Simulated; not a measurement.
# Fe2O6La2, LDA: a self-consistent calculation at fixed positions

Program: an electronic-structure code (development build), plane waves with its own PAW datasets. The cell is a known structure type with other elements put in, at an estimated volume. It was generated, and needn't be a real material.

## Input

Lengths are in Å, energies in eV and positions fractional. Keys for the starting density, mixing and convergence are left out.

```yaml
crystal:
  lattice:
    - [0.0, 4.05229227, 4.05229227]
    - [4.05229227, 0.0, 4.05229227]
    - [4.05229227, 4.05229227, 0.0]
  atoms:
    - { symbol: Fe, position: [0.0, 0.0, 0.0], spin: 5.0 }
    - { symbol: Fe, position: [0.5, 0.5, 0.5], spin: 5.0 }
    - { symbol: O, position: [0.75, 0.25, 0.25] }
    - { symbol: O, position: [0.25, 0.75, 0.75] }
    - { symbol: O, position: [0.25, 0.75, 0.25] }
    - { symbol: O, position: [0.75, 0.25, 0.75] }
    - { symbol: O, position: [0.25, 0.25, 0.75] }
    - { symbol: O, position: [0.75, 0.75, 0.25] }
    - { symbol: La, position: [0.25, 0.25, 0.25] }
    - { symbol: La, position: [0.75, 0.75, 0.75] }
kpoints:
  mp_grid: { grid: [4, 4, 4], shift: [0.0, 0.0, 0.0] }
magnetization:
  spin_polarized: true
scf:
  occupations: { method: gaussian, width: 0.0128 }
hamiltonian:
  pseudopotentials: { kind: paw }
  xc: lda
basis:
  ecutwfc: 420
```

## Result

- Free energy: -24330.8971 eV per cell, -2433.0897 eV per atom (its zero depends on the PAW datasets)
- Energy extrapolated to zero smearing: -24330.8968 eV per cell
- Valence electrons: 90
- k-points at the start of the run: 8
- Spin: collinear
- Total spin moment of the cell: about 7.7 μB

Electrons near each atom are the smooth valence density's integral over a sphere (radii in Å: Fe 1.40, O 0.95, La 1.40). The spheres may overlap, only waves up to 11 Å⁻¹ are summed, and the values aren't ionic charges. The spin moments are the program's own, from other spheres that don't overlap.

| Atom | Electrons | Spin moment, μB |
|---|---|---|
| Fe 1 | 15.96 | 3.11 |
| Fe 2 | 15.96 | 3.11 |
| O 3 | 5.58 | 0.14 |
| O 4 | 5.58 | 0.14 |
| O 5 | 5.58 | 0.14 |
| O 6 | 5.58 | 0.14 |
| O 7 | 5.58 | 0.14 |
| O 8 | 5.58 | 0.14 |
| La 9 | 8.00 | 0.00 |
| La 10 | 8.00 | 0.00 |

Long-wave Fourier components of the smooth valence density, as its integral over the cell times exp(-iG·r), in electrons:

| h k l | d, Å | Re | Im |
|---|---|---|---|
| 0 1 1 | 4.052 | 24.3 | 0.00 |
| 1 0 1 | 4.052 | 24.3 | 0.00 |
| 1 1 0 | 4.052 | 24.3 | 0.00 |
| 0 1 -1 | 2.865 | 20.5 | 0.00 |
| 1 0 -1 | 2.865 | 20.5 | 0.00 |
| 1 1 2 | 2.865 | 20.5 | 0.00 |
| 1 2 1 | 2.865 | 20.5 | 0.00 |
| 1 -1 0 | 2.865 | 20.5 | 0.00 |
| 2 1 1 | 2.865 | 20.5 | 0.00 |
| 0 0 2 | 2.340 | -7.37 | 0.00 |
| 0 2 0 | 2.340 | -7.37 | 0.00 |
| 2 0 0 | 2.340 | -7.37 | 0.00 |
| 2 2 2 | 2.340 | -7.37 | 0.00 |
| 0 2 2 | 2.026 | 38.0 | 0.00 |

This state isn't known to be the ground state.
